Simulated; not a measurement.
# C4N2OH8, PBE: a self-consistent calculation at fixed positions

Program: an electronic-structure code (development build), plane waves with its own PAW datasets. The system is an isolated atom, molecule or cluster in a periodic box.

## Input

Lengths are in Å, energies in eV and positions fractional. Keys for the starting density, mixing and convergence are left out.

```yaml
crystal:
  lattice:
    - [13.858488, 0.0, 0.0]
    - [0.0, 16.370944, 0.0]
    - [0.0, 0.0, 13.397474]
  atoms:
    - { symbol: C, position: [0.501391988, 0.632918845, 0.439497227] }
    - { symbol: C, position: [0.57927479, 0.602672333, 0.507150879] }
    - { symbol: C, position: [0.543119532, 0.529950966, 0.567790364] }
    - { symbol: "N", position: [0.528376905, 0.462513165, 0.501453829] }
    - { symbol: "N", position: [0.496939378, 0.395696059, 0.563264605] }
    - { symbol: C, position: [0.424926029, 0.351057437, 0.536275642] }
    - { symbol: O, position: [0.361156424, 0.305729595, 0.504828565] }
    - { symbol: H, position: [0.433925434, 0.632795549, 0.475607058] }
    - { symbol: H, position: [0.498114357, 0.59519242, 0.373584014] }
    - { symbol: H, position: [0.517181293, 0.694270405, 0.412259934] }
    - { symbol: H, position: [0.638843576, 0.584219334, 0.464134345] }
    - { symbol: H, position: [0.596953141, 0.652949021, 0.558547378] }
    - { symbol: H, position: [0.594471809, 0.515689372, 0.626415986] }
    - { symbol: H, position: [0.474312105, 0.54735543, 0.602474398] }
    - { symbol: H, position: [0.595737355, 0.444962243, 0.478151872] }
kpoints:
  mp_grid: { grid: [1, 1, 1], shift: [0.0, 0.0, 0.0] }
magnetization:
  spin_polarized: false
scf:
  occupations: { method: fixed }
  lower_state_search: "off"
hamiltonian:
  pseudopotentials: { kind: paw }
  xc: pbe
basis:
  ecutwfc: 420
```

## Result

- Free energy: -2464.9842 eV per cell, -164.3323 eV per atom (its zero depends on the PAW datasets)
- Valence electrons: 40
- k-points at the start of the run: 1
- Spin: not polarised

Electrons near each atom are the smooth valence density's integral over a sphere (radii in Å: C 1.06, N 1.02, O 0.95, H 0.66). The spheres may overlap, only waves up to 11 Å⁻¹ are summed, and the values aren't ionic charges.

| Atom | Electrons |
|---|---|
| C 1 | 4.74 |
| C 2 | 4.75 |
| C 3 | 4.82 |
| N 4 | 5.50 |
| N 5 | 5.40 |
| C 6 | 5.07 |
| O 7 | 5.84 |
| H 8 | 0.93 |
| H 9 | 0.90 |
| H 10 | 0.88 |
| H 11 | 0.94 |
| H 12 | 0.87 |
| H 13 | 0.90 |
| H 14 | 0.88 |
| H 15 | 0.96 |

Long-wave Fourier components of the smooth valence density, as its integral over the cell times exp(-iG·r), in electrons:

| h k l | d, Å | Re | Im |
|---|---|---|---|
| 0 1 0 | 16.371 | -28.7 | -3.39 |
| 1 0 0 | 13.858 | -34.9 | -0.76 |
| 0 0 1 | 13.398 | -36.9 | 3.24 |
| 1 1 0 | 10.577 | 18.5 | -0.60 |
| 1 -1 0 | 10.577 | 33.0 | -3.88 |
| 0 1 1 | 10.368 | 29.5 | 0.62 |
| 0 1 -1 | 10.368 | 23.1 | 6.82 |
| 1 0 1 | 9.632 | 31.8 | -1.86 |
| 1 0 -1 | 9.632 | 32.3 | 3.84 |
| 1 1 1 | 8.302 | -19.1 | 2.15 |
| 1 1 -1 | 8.302 | -13.9 | -2.19 |
| 1 -1 1 | 8.302 | -27.1 | 7.40 |
| 1 -1 -1 | 8.302 | -34.0 | 0.47 |
| 0 2 0 | 8.185 | 6.07 | 1.01 |

This state isn't known to be the ground state.
